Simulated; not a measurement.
# Sr4H8, r2SCAN: a self-consistent calculation at fixed positions

Program: an electronic-structure code (development build), plane waves with its own PAW datasets. The cell matches entry 9009206 of the Crystallography Open Database, at 1.038 times its volume per atom.

## Input

Lengths are in Å, energies in eV and positions fractional. Keys for the starting density, mixing and convergence are left out.

```yaml
crystal:
  lattice:
    - [7.435352, 0.0, 0.0]
    - [0.0, 6.44404, 0.0]
    - [0.0, 0.0, 3.923736]
  atoms:
    - { symbol: Sr, position: [0.01, 0.24, 0.25] }
    - { symbol: Sr, position: [0.99, 0.76, 0.75] }
    - { symbol: Sr, position: [0.51, 0.26, 0.75] }
    - { symbol: Sr, position: [0.49, 0.74, 0.25] }
    - { symbol: H, position: [0.43, 0.24, 0.25] }
    - { symbol: H, position: [0.57, 0.76, 0.75] }
    - { symbol: H, position: [0.93, 0.26, 0.75] }
    - { symbol: H, position: [0.07, 0.74, 0.25] }
    - { symbol: H, position: [0.742, 0.004, 0.25] }
    - { symbol: H, position: [0.258, 0.996, 0.75] }
    - { symbol: H, position: [0.242, 0.496, 0.75] }
    - { symbol: H, position: [0.758, 0.504, 0.25] }
kpoints:
  mp_grid: { grid: [3, 3, 5], shift: [0.0, 0.5, 0.5] }
magnetization:
  spin_polarized: false
scf:
  occupations: { method: fermi_dirac }
  lower_state_search: "off"
hamiltonian:
  pseudopotentials: { kind: paw }
  xc: r2scan
basis:
  ecutwfc: 500
```

## Result

- Free energy: -14352.0142 eV per cell, -1196.0012 eV per atom (its zero depends on the PAW datasets)
- Energy extrapolated to zero smearing: -14352.0142 eV per cell
- Valence electrons: 48
- k-points at the start of the run: 12
- Spin: not polarised

Electrons near each atom are the smooth valence density's integral over a sphere (radii in Å: Sr 1.40, H 0.66). The spheres may overlap, only waves up to 11 Å⁻¹ are summed, and the values aren't ionic charges.

| Atom | Electrons |
|---|---|
| Sr 1 | 8.10 |
| Sr 2 | 8.10 |
| Sr 3 | 8.10 |
| Sr 4 | 8.10 |
| H 5 | 0.72 |
| H 6 | 0.72 |
| H 7 | 0.72 |
| H 8 | 0.72 |
| H 9 | 0.62 |
| H 10 | 0.62 |
| H 11 | 0.62 |
| H 12 | 0.62 |

Long-wave Fourier components of the smooth valence density, as its integral over the cell times exp(-iG·r), in electrons:

| h k l | d, Å | Re | Im |
|---|---|---|---|
| 1 1 0 | 4.870 | 1.31 | 0.00 |
| 1 -1 0 | 4.870 | 1.31 | 0.00 |
| 2 0 0 | 3.718 | 21.4 | 0.00 |
| 1 0 1 | 3.470 | 0.60 | 0.00 |
| 1 0 -1 | 3.470 | -0.60 | 0.00 |
| 0 2 0 | 3.222 | -20.4 | 0.00 |
| 2 1 0 | 3.220 | 0.26 | 0.00 |
| 2 -1 0 | 3.220 | -0.26 | 0.00 |
| 1 1 1 | 3.055 | -15.7 | 0.00 |
| 1 1 -1 | 3.055 | 15.7 | 0.00 |
| 1 -1 1 | 3.055 | 15.7 | 0.00 |
| 1 -1 -1 | 3.055 | -15.7 | 0.00 |
| 1 2 0 | 2.956 | -0.17 | 0.00 |
| 1 -2 0 | 2.956 | 0.17 | 0.00 |

This state isn't known to be the ground state.
